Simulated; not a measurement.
# Co4Tb2, PBE: a self-consistent calculation at fixed positions

Program: an electronic-structure code (development build), plane waves with its own PAW datasets. The cell is a known structure type with other elements put in, then strained and with its atoms displaced. It was generated, and needn't be a real material.

## Input

Lengths are in Å, energies in eV and positions fractional. Keys for the starting density, mixing and convergence are left out.

```yaml
crystal:
  lattice:
    - [-0.026476, 3.731913, 3.680527]
    - [3.712917, -0.030565, 3.684616]
    - [3.724682, 3.747767, -0.04233]
  atoms:
    - { symbol: Co, position: [0.61692, 0.64218, 0.622778] }
    - { symbol: Co, position: [0.116243, 0.651459, 0.602332] }
    - { symbol: Co, position: [0.637333, 0.619873, 0.129849] }
    - { symbol: Co, position: [0.630372, 0.133243, 0.599567] }
    - { symbol: Tb, position: [0.01087, 0.999544, 0.979934] }
    - { symbol: Tb, position: [0.231911, 0.233247, 0.264053] }
kpoints:
  mp_grid: { grid: [4, 4, 4], shift: [0.5, 0.5, 0.5] }
magnetization:
  spin_polarized: false
scf:
  occupations: { method: fermi_dirac }
  lower_state_search: "off"
hamiltonian:
  pseudopotentials: { kind: paw }
  xc: pbe
basis:
  ecutwfc: 420
```

## Result

- Free energy: -40382.0083 eV per cell, -6730.3347 eV per atom (its zero depends on the PAW datasets)
- Energy extrapolated to zero smearing: -40381.1015 eV per cell
- Valence electrons: 106
- k-points at the start of the run: 32
- Spin: not polarised

Electrons near each atom are the smooth valence density's integral over a sphere (radii in Å: Co 1.39, Tb 1.40). The spheres may overlap, only waves up to 11 Å⁻¹ are summed, and the values aren't ionic charges.

| Atom | Electrons |
|---|---|
| Co 1 | 16.51 |
| Co 2 | 16.53 |
| Co 3 | 16.50 |
| Co 4 | 16.52 |
| Tb 5 | 17.01 |
| Tb 6 | 16.99 |

Long-wave Fourier components of the smooth valence density, as its integral over the cell times exp(-iG·r), in electrons:

| h k l | d, Å | Re | Im |
|---|---|---|---|
| 0 0 1 | 4.334 | -10.8 | 4.15 |
| 0 1 0 | 4.316 | -2.38 | 7.96 |
| 1 0 0 | 4.310 | -3.22 | 6.33 |
| 1 1 1 | 4.269 | -7.21 | -6.02 |
| 1 0 1 | 3.755 | 1.41 | 0.23 |
| 0 1 1 | 3.732 | -3.28 | 1.50 |
| 1 1 0 | 3.703 | 1.61 | -3.90 |
| 0 1 -1 | 2.653 | 20.3 | -2.54 |
| 1 -1 0 | 2.652 | 21.0 | -2.89 |
| 1 0 -1 | 2.642 | 20.3 | -0.17 |
| 1 1 2 | 2.642 | 20.2 | 8.72 |
| 2 1 1 | 2.620 | 20.3 | 0.03 |
| 1 2 1 | 2.615 | 20.4 | 2.50 |
| 1 -1 1 | 2.268 | 24.3 | -21.2 |

This state isn't known to be the ground state.
